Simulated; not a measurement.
# As2I6, PBE: a self-consistent calculation at fixed positions

Program: an electronic-structure code (development build), plane waves with its own PAW datasets. The cell is strained, with displaced atoms. It was generated, and needn't be a real material.

## Input

Lengths are in Å, energies in eV and positions fractional. Keys for the starting density, mixing and convergence are left out.

```yaml
crystal:
  lattice:
    - [3.574731, 6.162435, -0.036215]
    - [-3.581533, 6.166361, 0.01718]
    - [-0.050664, -4.120493, 6.98206]
  atoms:
    - { symbol: As, position: [0.235646, 0.185559, 0.616559] }
    - { symbol: As, position: [0.774542, 0.820848, 0.40079] }
    - { symbol: I, position: [0.453415, 0.06575, 0.256076] }
    - { symbol: I, position: [0.759806, 0.409218, 0.247689] }
    - { symbol: I, position: [0.060307, 0.766367, 0.263948] }
    - { symbol: I, position: [0.567027, 0.94447, 0.758048] }
    - { symbol: I, position: [0.239954, 0.585953, 0.757218] }
    - { symbol: I, position: [0.910808, 0.267874, 0.757301] }
kpoints:
  mp_grid: { grid: [3, 3, 3], shift: [0.5, 0.0, 0.5] }
magnetization:
  spin_polarized: false
scf:
  occupations: { method: fermi_dirac }
  lower_state_search: "off"
hamiltonian:
  pseudopotentials: { kind: paw }
  xc: pbe
basis:
  ecutwfc: 420
```

## Result

- Free energy: -54789.2446 eV per cell, -6848.6556 eV per atom (its zero depends on the PAW datasets)
- Energy extrapolated to zero smearing: -54789.2445 eV per cell
- Valence electrons: 132
- k-points at the start of the run: 14
- Spin: not polarised

Electrons near each atom are the smooth valence density's integral over a sphere (radii in Å: As 1.40, I 1.40). The spheres may overlap, only waves up to 11 Å⁻¹ are summed, and the values aren't ionic charges.

| Atom | Electrons |
|---|---|
| As 1 | 14.10 |
| As 2 | 14.17 |
| I 3 | 15.24 |
| I 4 | 15.07 |
| I 5 | 15.10 |
| I 6 | 15.23 |
| I 7 | 15.08 |
| I 8 | 15.04 |

Long-wave Fourier components of the smooth valence density, as its integral over the cell times exp(-iG·r), in electrons:

| h k l | d, Å | Re | Im |
|---|---|---|---|
| 0 0 1 | 6.975 | -20.8 | 1.18 |
| 0 1 0 | 5.956 | 12.8 | -1.50 |
| 1 1 -1 | 5.918 | 7.84 | -0.44 |
| 1 0 0 | 5.909 | 3.81 | 4.05 |
| 1 0 -1 | 5.359 | -24.8 | 0.83 |
| 1 1 0 | 5.304 | -23.7 | 3.78 |
| 0 1 -1 | 5.302 | -26.2 | 0.91 |
| 0 1 1 | 4.019 | 7.42 | -4.04 |
| 1 1 -2 | 3.995 | 11.7 | -1.42 |
| 1 0 1 | 3.966 | 16.5 | -0.73 |
| 1 -1 0 | 3.578 | -19.8 | -1.55 |
| 1 2 -1 | 3.565 | -9.13 | 0.34 |
| 2 1 -1 | 3.562 | -8.83 | -2.07 |
| 1 0 -2 | 3.490 | 19.9 | -2.53 |

This state isn't known to be the ground state.
